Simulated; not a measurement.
# CrSn2, a composed functional: a self-consistent calculation at fixed positions

Program: an electronic-structure code (development build), plane waves with its own PAW datasets. The cell is a known structure type with other elements put in, at an estimated volume. It was generated, and needn't be a real material.

## Input

Lengths are in Å, energies in eV and positions fractional. Keys for the starting density, mixing and convergence are left out.

```yaml
crystal:
  lattice:
    - [0.0, 3.435794, 3.435794]
    - [3.435794, 0.0, 3.435794]
    - [3.435794, 3.435794, 0.0]
  atoms:
    - { symbol: Cr, position: [0.0, 0.0, 0.0] }
    - { symbol: Sn, position: [0.25, 0.25, 0.25] }
    - { symbol: Sn, position: [0.75, 0.75, 0.75] }
kpoints:
  mp_grid: { grid: [5, 5, 5], shift: [0.0, 0.0, 0.0] }
magnetization:
  spin_polarized: false
scf:
  occupations: { method: fermi_dirac }
  lower_state_search: "off"
hamiltonian:
  pseudopotentials: { kind: paw }
  xc: { exchange: { b88: 0.55, rpbe: 0.45 }, correlation: pbe }
basis:
  ecutwfc: 420
```

## Result

- Free energy: -15459.3671 eV per cell, -5153.1224 eV per atom (its zero depends on the PAW datasets)
- Energy extrapolated to zero smearing: -15459.2442 eV per cell
- Valence electrons: 42
- k-points at the start of the run: 10
- Spin: not polarised

Electrons near each atom are the smooth valence density's integral over a sphere (radii in Å: Cr 1.40, Sn 1.40). The spheres may overlap, only waves up to 11 Å⁻¹ are summed, and the values aren't ionic charges.

| Atom | Electrons |
|---|---|
| Cr 1 | 12.99 |
| Sn 2 | 12.12 |
| Sn 3 | 12.12 |

Long-wave Fourier components of the smooth valence density, as the integral over the cell of the density times exp(-iG·r), in electrons:

| h k l | d, Å | Re | Im |
|---|---|---|---|
| 0 1 0 | 3.967 | 10.9 | 0.00 |
| 1 0 0 | 3.967 | 10.9 | 0.00 |
| 1 1 1 | 3.967 | 10.9 | 0.00 |
| 0 0 1 | 3.967 | 10.9 | 0.00 |
| 1 1 0 | 3.436 | -7.93 | 0.00 |
| 0 1 1 | 3.436 | -7.93 | 0.00 |
| 1 0 1 | 3.436 | -7.93 | 0.00 |
| 0 1 -1 | 2.429 | 21.2 | 0.00 |
| 1 0 -1 | 2.429 | 21.2 | 0.00 |
| 1 -1 0 | 2.429 | 21.2 | 0.00 |
| 1 1 2 | 2.429 | 21.2 | 0.00 |
| 1 2 1 | 2.429 | 21.2 | 0.00 |
| 2 1 1 | 2.429 | 21.2 | 0.00 |
| 0 2 1 | 2.072 | 6.82 | 0.00 |

This state isn't known to be the ground state. Spin polarisation was switched off, and a magnetic state may lie much lower.
